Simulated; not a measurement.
# CuO2Ca2Br2Ge4Ag4Sr2, PBE: a self-consistent calculation at fixed positions

Program: an electronic-structure code (development build), plane waves with its own PAW datasets. The cell is a stack of two films. It was generated, and needn't be a real material.

## Input

Lengths are in Å, energies in eV and positions fractional. Keys for the starting density, mixing and convergence are left out.

```yaml
crystal:
  lattice:
    - [4.117103, 0.030373, 0.042989]
    - [0.030373, 4.183657, -0.015204]
    - [0.21241, -0.075124, 20.491213]
  atoms:
    - { symbol: Cu, position: [0.287706, 0.655139, 0.169338] }
    - { symbol: O, position: [0.81511, 0.637388, 0.171589] }
    - { symbol: O, position: [0.367977, 0.204461, 0.188501] }
    - { symbol: Ca, position: [0.773899, 0.245506, 0.248564] }
    - { symbol: Ca, position: [0.830135, 0.197567, 0.11698] }
    - { symbol: Br, position: [0.33786, 0.68134, 0.063087] }
    - { symbol: Br, position: [0.328526, 0.746269, 0.302379] }
    - { symbol: Ge, position: [0.057502, 0.094993, 0.554094] }
    - { symbol: Ge, position: [0.506496, 0.567322, 0.871343] }
    - { symbol: Ge, position: [0.076743, 0.066399, 0.427855] }
    - { symbol: Ge, position: [0.616301, 0.631749, 0.718265] }
    - { symbol: Ag, position: [0.612181, 0.090391, 0.639484] }
    - { symbol: Ag, position: [0.038859, 0.595863, 0.945031] }
    - { symbol: Ag, position: [0.065968, 0.594235, 0.643305] }
    - { symbol: Ag, position: [0.508616, 0.031463, 0.945693] }
    - { symbol: Sr, position: [0.557116, 0.585794, 0.493093] }
    - { symbol: Sr, position: [0.037206, 0.122221, 0.797249] }
kpoints:
  mp_grid: { grid: [5, 4, 1], shift: [0.5, 0.0, 0.0] }
magnetization:
  spin_polarized: false
scf:
  occupations: { method: fermi_dirac }
  lower_state_search: "off"
hamiltonian:
  pseudopotentials: { kind: paw }
  xc: pbe
basis:
  ecutwfc: 420
```

## Result

- Free energy: -71596.2529 eV per cell, -4211.5443 eV per atom (its zero depends on the PAW datasets)
- Energy extrapolated to zero smearing: -71596.1403 eV per cell
- Valence electrons: 217
- k-points at the start of the run: 11
- Spin: not polarised

Electrons near each atom are the smooth valence density's integral over a sphere (radii in Å: Cu 1.40, O 0.95, Ca 1.40, Br 1.40, Ge 1.40, Ag 1.40, Sr 1.40). The spheres may overlap, only waves up to 11 Å⁻¹ are summed, and the values aren't ionic charges.

| Atom | Electrons |
|---|---|
| Cu 1 | 19.11 |
| O 2 | 5.68 |
| O 3 | 5.67 |
| Ca 4 | 8.66 |
| Ca 5 | 8.64 |
| Br 6 | 6.30 |
| Br 7 | 6.12 |
| Ge 8 | 13.00 |
| Ge 9 | 13.07 |
| Ge 10 | 12.72 |
| Ge 11 | 13.01 |
| Ag 12 | 18.20 |
| Ag 13 | 18.18 |
| Ag 14 | 18.19 |
| Ag 15 | 18.14 |
| Sr 16 | 8.14 |
| Sr 17 | 8.07 |

Long-wave Fourier components of the smooth valence density, as its integral over the cell times exp(-iG·r), in electrons:

| h k l | d, Å | Re | Im |
|---|---|---|---|
| 0 0 1 | 20.487 | 11.8 | 20.1 |
| 0 0 2 | 10.244 | 1.81 | -31.1 |
| 0 0 3 | 6.829 | -4.86 | 39.0 |
| 0 0 4 | 5.122 | -25.7 | 61.8 |
| 0 1 0 | 4.183 | -7.16 | 14.0 |
| 1 0 0 | 4.116 | -2.30 | -9.02 |
| 0 1 -1 | 4.105 | -16.1 | 18.4 |
| 0 0 5 | 4.098 | 1.51 | 12.2 |
| 0 1 1 | 4.093 | -24.9 | 13.8 |
| 1 0 1 | 4.052 | -36.2 | -9.67 |
| 1 0 -1 | 4.019 | -3.88 | 0.00 |
| 0 1 -2 | 3.883 | 17.1 | -11.6 |
| 0 1 2 | 3.863 | 20.5 | 1.32 |
| 1 0 2 | 3.847 | 16.7 | -14.6 |

This state isn't known to be the ground state.
